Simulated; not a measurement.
# O8Te2Se2, r2SCAN: a self-consistent calculation at fixed positions

Program: an electronic-structure code (development build), plane waves with its own PAW datasets. The cell is strained, with displaced atoms. It was generated, and needn't be a real material.

## Input

Lengths are in Å, energies in eV and positions fractional. Keys for the starting density, mixing and convergence are left out.

```yaml
crystal:
  lattice:
    - [4.484868, -0.03402, 0.080113]
    - [-0.137827, 6.867442, -0.281432]
    - [-2.054437, -3.681874, 6.303901]
  atoms:
    - { symbol: O, position: [0.359173, 0.78616, 0.208108] }
    - { symbol: Te, position: [0.354635, 0.105696, 0.22089] }
    - { symbol: O, position: [0.831459, 0.254507, 0.500536] }
    - { symbol: O, position: [0.681746, 0.054124, 0.096873] }
    - { symbol: O, position: [0.350347, 0.422026, 0.219779] }
    - { symbol: O, position: [0.832676, 0.758962, 0.509173] }
    - { symbol: Se, position: [0.878366, 0.374261, 0.760603] }
    - { symbol: Te, position: [0.630414, 0.878823, 0.776182] }
    - { symbol: O, position: [0.101529, 0.958159, 0.904679] }
    - { symbol: O, position: [0.635833, 0.572966, 0.782234] }
    - { symbol: O, position: [0.623635, 0.201099, 0.768194] }
    - { symbol: Se, position: [0.633231, 0.61874, 0.243372] }
kpoints:
  mp_grid: { grid: [4, 3, 3], shift: [0.0, 0.5, 0.0] }
magnetization:
  spin_polarized: false
scf:
  occupations: { method: fermi_dirac }
  lower_state_search: "off"
hamiltonian:
  pseudopotentials: { kind: paw }
  xc: r2scan
basis:
  ecutwfc: 500
```

## Result

- Free energy: -29484.0508 eV per cell, -2457.0042 eV per atom (its zero depends on the PAW datasets)
- Energy extrapolated to zero smearing: -29484.0508 eV per cell
- Valence electrons: 112
- k-points at the start of the run: 19
- Spin: not polarised

Electrons near each atom are the smooth valence density's integral over a sphere (radii in Å: O 0.95, Te 1.40, Se 1.40). The spheres may overlap, only waves up to 11 Å⁻¹ are summed, and the values aren't ionic charges.

| Atom | Electrons |
|---|---|
| O 1 | 5.73 |
| Te 2 | 14.20 |
| O 3 | 5.81 |
| O 4 | 5.82 |
| O 5 | 5.75 |
| O 6 | 5.79 |
| Se 7 | 16.95 |
| Te 8 | 14.03 |
| O 9 | 5.73 |
| O 10 | 5.77 |
| O 11 | 5.82 |
| Se 12 | 16.44 |

Long-wave Fourier components of the smooth valence density, as the integral over the cell of the density times exp(-iG·r), in electrons:

| h k l | d, Å | Re | Im |
|---|---|---|---|
| 0 1 -1 | 6.214 | 4.03 | 0.20 |
| 0 0 1 | 6.184 | 8.47 | 0.48 |
| 0 1 0 | 5.791 | 3.71 | 0.02 |
| 1 0 0 | 4.261 | -20.6 | 27.3 |
| 1 0 -1 | 4.167 | 19.4 | -26.9 |
| 1 -1 0 | 3.794 | -0.02 | -0.87 |
| 1 1 -1 | 3.707 | -0.73 | -1.90 |
| 0 1 -2 | 3.669 | 14.3 | 1.12 |
| 0 2 -1 | 3.424 | 49.2 | 1.56 |
| 0 1 1 | 3.409 | 13.4 | 0.35 |
| 1 -1 1 | 3.349 | -9.20 | -18.9 |
| 1 1 -2 | 3.202 | 7.15 | 19.4 |
| 1 1 0 | 3.158 | -8.53 | -20.1 |
| 1 -1 -1 | 3.130 | 7.80 | 17.8 |

This state isn't known to be the ground state.
